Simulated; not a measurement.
# Os2O4, r2SCAN +U with spin-orbit coupling: a self-consistent calculation at fixed positions

Program: an electronic-structure code (development build), plane waves with its own PAW datasets. The cell is a known structure type with other elements put in, at an estimated volume. It was generated, and needn't be a real material.

## Input

Lengths are in Å, energies in eV and positions fractional. Keys for the starting density, mixing and convergence are left out.

```yaml
crystal:
  lattice:
    - [4.56186277, 0.0, 0.0]
    - [0.0, 4.56186277, 0.0]
    - [0.0, 0.0, 2.99874814]
  atoms:
    - { symbol: Os, position: [0.0, 0.0, 0.0] }
    - { symbol: Os, position: [0.5, 0.5, 0.5] }
    - { symbol: O, position: [0.304, 0.304, 0.0] }
    - { symbol: O, position: [0.696, 0.696, 0.0] }
    - { symbol: O, position: [0.804, 0.196, 0.5] }
    - { symbol: O, position: [0.196, 0.804, 0.5] }
kpoints:
  mp_grid: { grid: [4, 4, 6], shift: [0.0, 0.0, 0.5] }
magnetization:
  noncollinear: true
  spin_orbit: true
scf:
  occupations: { method: gaussian, width: 0.0634 }
hamiltonian:
  pseudopotentials: { kind: paw_fr }
  xc: r2scan
  hubbard:
    projectors: all-electron-ortho-atomic
    sites: [{ species: Os, l: d, u_eff: 3.92 }]
basis:
  ecutwfc: 500
```

## Result

- Free energy: -25009.0254 eV per cell, -4168.1709 eV per atom (its zero depends on the PAW datasets)
- Energy extrapolated to zero smearing: -25009.0251 eV per cell
- Valence electrons: 56
- k-points at the start of the run: 18
- Spin: spinor wavefunctions, with every site's spin moment under 0.01 μB

Electrons near each atom are the smooth valence density's integral over a sphere (radii in Å: Os 1.40, O 0.95). The spheres may overlap, only waves up to 11 Å⁻¹ are summed, and the values aren't ionic charges.

| Atom | Electrons |
|---|---|
| Os 1 | 15.62 |
| Os 2 | 15.62 |
| O 3 | 5.89 |
| O 4 | 5.89 |
| O 5 | 5.89 |
| O 6 | 5.89 |

Eigenvalues of the Hubbard occupation matrices (spin and orbital together):

- Os 1 5d: 0.36 0.36 0.36 0.36 0.38 0.38 0.93 0.93 0.98 0.98
- Os 2 5d: 0.36 0.36 0.36 0.36 0.38 0.38 0.93 0.93 0.98 0.98

Long-wave Fourier components of the smooth valence density, as its integral over the cell times exp(-iG·r), in electrons:

| h k l | d, Å | Re | Im |
|---|---|---|---|
| 1 1 0 | 3.226 | 21.2 | 0.00 |
| 1 -1 0 | 3.226 | 21.2 | 0.00 |
| 0 1 1 | 2.506 | 9.41 | 0.00 |
| 0 1 -1 | 2.506 | 9.41 | 0.00 |
| 1 0 1 | 2.506 | 9.41 | 0.00 |
| 1 0 -1 | 2.506 | 9.41 | 0.00 |
| 0 2 0 | 2.281 | 1.91 | 0.00 |
| 2 0 0 | 2.281 | 1.91 | 0.00 |
| 1 1 1 | 2.196 | -12.0 | 0.00 |
| 1 1 -1 | 2.196 | -12.0 | 0.00 |
| 1 -1 1 | 2.196 | 12.0 | 0.00 |
| 1 -1 -1 | 2.196 | 12.0 | 0.00 |
| 1 2 0 | 2.040 | 7.45 | 0.00 |
| 1 -2 0 | 2.040 | -7.45 | 0.00 |

A later search on this cell and these settings reached a state 121 meV per atom lower, so the state above isn't the ground state.
